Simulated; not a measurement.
# Bi2Cu2Be2Se4, a composed functional: a self-consistent calculation at fixed positions

Program: an electronic-structure code (development build), plane waves with its own PAW datasets. The cell is a known structure type with other elements put in, then strained and with its atoms displaced. It was generated, and needn't be a real material.

## Input

Lengths are in Å, energies in eV and positions fractional. Keys for the starting density, mixing and convergence are left out.

```yaml
crystal:
  lattice:
    - [0.007841, 3.654519, 0.008065]
    - [5.970778, -1.814485, 0.00965]
    - [0.116537, -0.019316, -8.919911]
  atoms:
    - { symbol: Bi, position: [0.236417, 0.577898, 0.330853] }
    - { symbol: Bi, position: [0.758785, 0.412107, 0.663742] }
    - { symbol: Cu, position: [0.004749, 0.006973, 0.498977] }
    - { symbol: Cu, position: [0.005137, 0.977877, 0.017385] }
    - { symbol: Be, position: [0.307647, 0.750969, 0.919076] }
    - { symbol: Be, position: [0.577561, 0.236203, 0.075853] }
    - { symbol: Se, position: [0.891801, 0.846132, 0.277706] }
    - { symbol: Se, position: [0.06729, 0.162448, 0.719287] }
    - { symbol: Se, position: [0.341458, 0.688505, 0.570666] }
    - { symbol: Se, position: [0.570952, 0.233189, 0.431288] }
kpoints:
  mp_grid: { grid: [5, 3, 2], shift: [0.5, 0.5, 0.5] }
magnetization:
  spin_polarized: false
scf:
  occupations: { method: gaussian, width: 0.0619 }
  lower_state_search: "off"
hamiltonian:
  pseudopotentials: { kind: paw }
  xc: { exchange: slater, correlation: vwn5 }
basis:
  ecutwfc: 420
```

## Result

- Free energy: -58985.2045 eV per cell, -5898.5204 eV per atom (its zero depends on the PAW datasets)
- Energy extrapolated to zero smearing: -58985.2006 eV per cell
- Valence electrons: 136
- k-points at the start of the run: 15
- Spin: not polarised

Electrons near each atom are the smooth valence density's integral over a sphere (radii in Å: Bi 1.40, Cu 1.40, Be 1.31, Se 1.40). The spheres may overlap, only waves up to 11 Å⁻¹ are summed, and the values aren't ionic charges.

| Atom | Electrons |
|---|---|
| Bi 1 | 13.31 |
| Bi 2 | 13.51 |
| Cu 3 | 19.32 |
| Cu 4 | 18.47 |
| Be 5 | 1.25 |
| Be 6 | 1.22 |
| Se 7 | 15.50 |
| Se 8 | 15.65 |
| Se 9 | 15.63 |
| Se 10 | 15.51 |

Long-wave Fourier components of the smooth valence density, as its integral over the cell times exp(-iG·r), in electrons:

| h k l | d, Å | Re | Im |
|---|---|---|---|
| 0 0 1 | 8.920 | -43.9 | -2.17 |
| 0 1 0 | 5.974 | 25.4 | -0.44 |
| 0 1 1 | 4.989 | 30.9 | -0.16 |
| 0 1 -1 | 4.939 | -9.88 | 9.72 |
| 0 0 2 | 4.460 | 15.6 | -4.41 |
| 0 1 2 | 3.593 | 26.4 | 2.16 |
| 0 1 -2 | 3.556 | 22.6 | -0.39 |
| 1 0 0 | 3.499 | 34.4 | -3.58 |
| 1 -1 0 | 3.490 | 27.9 | 0.33 |
| 1 -1 -1 | 3.259 | 17.2 | 0.49 |
| 1 0 -1 | 3.258 | 6.85 | 2.02 |
| 1 0 1 | 3.256 | 13.6 | 4.59 |
| 1 -1 1 | 3.242 | 5.52 | -6.96 |
| 0 2 0 | 2.987 | 8.31 | -6.28 |

This state isn't known to be the ground state.
